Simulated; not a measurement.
# N2OSeSH2, PBE: a self-consistent calculation at fixed positions

Program: an electronic-structure code (development build), plane waves with its own PAW datasets. The system is an isolated atom, molecule or cluster in a periodic box.

## Input

Lengths are in Å, energies in eV and positions fractional. Keys for the starting density, mixing and convergence are left out.

```yaml
crystal:
  lattice:
    - [12.273624, 0.0, 0.0]
    - [0.0, 12.393432, 0.0]
    - [0.0, 0.0, 12.554788]
  atoms:
    - { symbol: "N", position: [0.457525277, 0.428470247, 0.512115438] }
    - { symbol: "N", position: [0.532330086, 0.431327529, 0.426414346] }
    - { symbol: O, position: [0.559428756, 0.529585858, 0.383801651] }
    - { symbol: Se, position: [0.607406224, 0.611201467, 0.49706062] }
    - { symbol: S, position: [0.511782127, 0.507111693, 0.616198349] }
    - { symbol: H, position: [0.392593776, 0.470637553, 0.484425478] }
    - { symbol: H, position: [0.602027058, 0.388798533, 0.44878894] }
kpoints:
  mp_grid: { grid: [1, 1, 1], shift: [0.0, 0.0, 0.0] }
magnetization:
  spin_polarized: false
scf:
  occupations: { method: gaussian, width: 0.013 }
  lower_state_search: "off"
hamiltonian:
  pseudopotentials: { kind: paw }
  xc: pbe
basis:
  ecutwfc: 420
```

## Result

- Free energy: -7733.8674 eV per cell, -1104.8382 eV per atom (its zero depends on the PAW datasets)
- Energy extrapolated to zero smearing: -7733.8674 eV per cell
- Valence electrons: 40
- k-points at the start of the run: 1
- Spin: not polarised

Electrons near each atom are the smooth valence density's integral over a sphere (radii in Å: N 1.02, O 0.95, Se 1.40, S 1.32, H 0.66). The spheres may overlap, only waves up to 11 Å⁻¹ are summed, and the values aren't ionic charges.

| Atom | Electrons |
|---|---|
| N 1 | 5.38 |
| N 2 | 5.63 |
| O 3 | 5.82 |
| Se 4 | 15.21 |
| S 5 | 5.51 |
| H 6 | 0.97 |
| H 7 | 0.92 |

Long-wave Fourier components of the smooth valence density, as its integral over the cell times exp(-iG·r), in electrons:

| h k l | d, Å | Re | Im |
|---|---|---|---|
| 0 0 1 | 12.555 | -35.2 | -2.60 |
| 0 1 0 | 12.393 | -33.8 | 6.42 |
| 1 0 0 | 12.274 | -34.3 | 11.9 |
| 0 1 1 | 8.820 | 29.3 | -3.90 |
| 0 1 -1 | 8.820 | 29.7 | -8.47 |
| 1 0 1 | 8.777 | 31.9 | -8.60 |
| 1 0 -1 | 8.777 | 28.0 | -13.1 |
| 1 1 0 | 8.721 | 22.9 | -13.6 |
| 1 -1 0 | 8.721 | 35.7 | -5.06 |
| 1 1 1 | 7.162 | -20.6 | 10.6 |
| 1 1 -1 | 7.162 | -17.5 | 14.4 |
| 1 -1 1 | 7.162 | -33.5 | 2.20 |
| 1 -1 -1 | 7.162 | -29.5 | 6.35 |
| 0 0 2 | 6.277 | 24.1 | 4.66 |

This state isn't known to be the ground state.
